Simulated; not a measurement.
# Mg2B2O6, a composed functional: a self-consistent calculation at fixed positions

Program: an electronic-structure code (development build), plane waves with its own PAW datasets. The cell is a known structure type with other elements put in, then strained and with its atoms displaced. It was generated, and needn't be a real material.

## Input

Lengths are in Å, energies in eV and positions fractional. Keys for the starting density, mixing and convergence are left out.

```yaml
crystal:
  lattice:
    - [4.942524, 0.207363, 0.122496]
    - [2.272956, -4.62969, 0.246769]
    - [-0.123594, 0.195733, -5.223546]
  atoms:
    - { symbol: Mg, position: [0.413606, 0.137609, 0.006749] }
    - { symbol: Mg, position: [0.571078, 0.843304, 0.506428] }
    - { symbol: B, position: [0.048724, 0.861633, 0.006404] }
    - { symbol: B, position: [0.926723, 0.144629, 0.475024] }
    - { symbol: O, position: [0.233814, 0.006847, 0.735909] }
    - { symbol: O, position: [0.738818, 0.00718, 0.241922] }
    - { symbol: O, position: [0.736553, 0.014616, 0.745869] }
    - { symbol: O, position: [0.277718, 0.994952, 0.228725] }
    - { symbol: O, position: [0.227584, 0.541867, 0.990581] }
    - { symbol: O, position: [0.751594, 0.4853, 0.460058] }
kpoints:
  mp_grid: { grid: [3, 3, 2], shift: [0, 0, 0] }
magnetization:
  spin_polarized: false
scf:
  occupations: { method: fermi_dirac }
hamiltonian:
  pseudopotentials: { kind: paw }
  xc: { preset: r2scan0, exx: 0.07 }
basis:
  ecutwfc: 500
```

## Result

The hybrid ran on the mesh above. Its free energy and density were then corrected to a 4×4×4 mesh, by adding the change that an r2SCAN run showed between the two meshes.

- Free energy: -7571.8721 eV per cell, -757.1872 eV per atom (its zero depends on the PAW datasets)
- Valence electrons: 62
- k-points at the start of the run: 10
- Spin: not polarised

Electrons near each atom are the smooth valence density's integral over a sphere (radii in Å: Mg 1.40, B 1.15, O 0.95). The spheres may overlap, only waves up to 11 Å⁻¹ are summed, and the values aren't ionic charges.

| Atom | Electrons |
|---|---|
| Mg 1 | 10.93 |
| Mg 2 | 10.92 |
| B 3 | 2.72 |
| B 4 | 2.49 |
| O 5 | 5.62 |
| O 6 | 5.69 |
| O 7 | 5.63 |
| O 8 | 5.72 |
| O 9 | 5.64 |
| O 10 | 5.66 |

Long-wave Fourier components of the smooth valence density, as its integral over the cell times exp(-iG·r), in electrons:

| h k l | d, Å | Re | Im |
|---|---|---|---|
| 0 0 1 | 5.206 | 0.56 | -1.44 |
| 0 1 0 | 4.710 | 23.1 | 0.67 |
| 1 0 0 | 4.528 | -11.6 | -0.31 |
| 1 1 0 | 4.217 | -11.1 | -1.42 |
| 0 1 -1 | 3.640 | 1.38 | -9.05 |
| 1 0 -1 | 3.435 | -0.41 | -18.7 |
| 1 1 -1 | 3.416 | 0.65 | 15.9 |
| 1 0 1 | 3.398 | 2.22 | -16.6 |
| 0 1 1 | 3.362 | 0.96 | -7.61 |
| 1 1 1 | 3.154 | -1.83 | 16.9 |
| 1 -1 0 | 2.758 | -5.28 | -0.29 |
| 0 0 2 | 2.603 | 6.26 | -0.98 |
| 1 2 0 | 2.549 | -4.80 | -0.21 |
| 1 -1 1 | 2.479 | -2.91 | -5.97 |

This state isn't known to be the ground state.
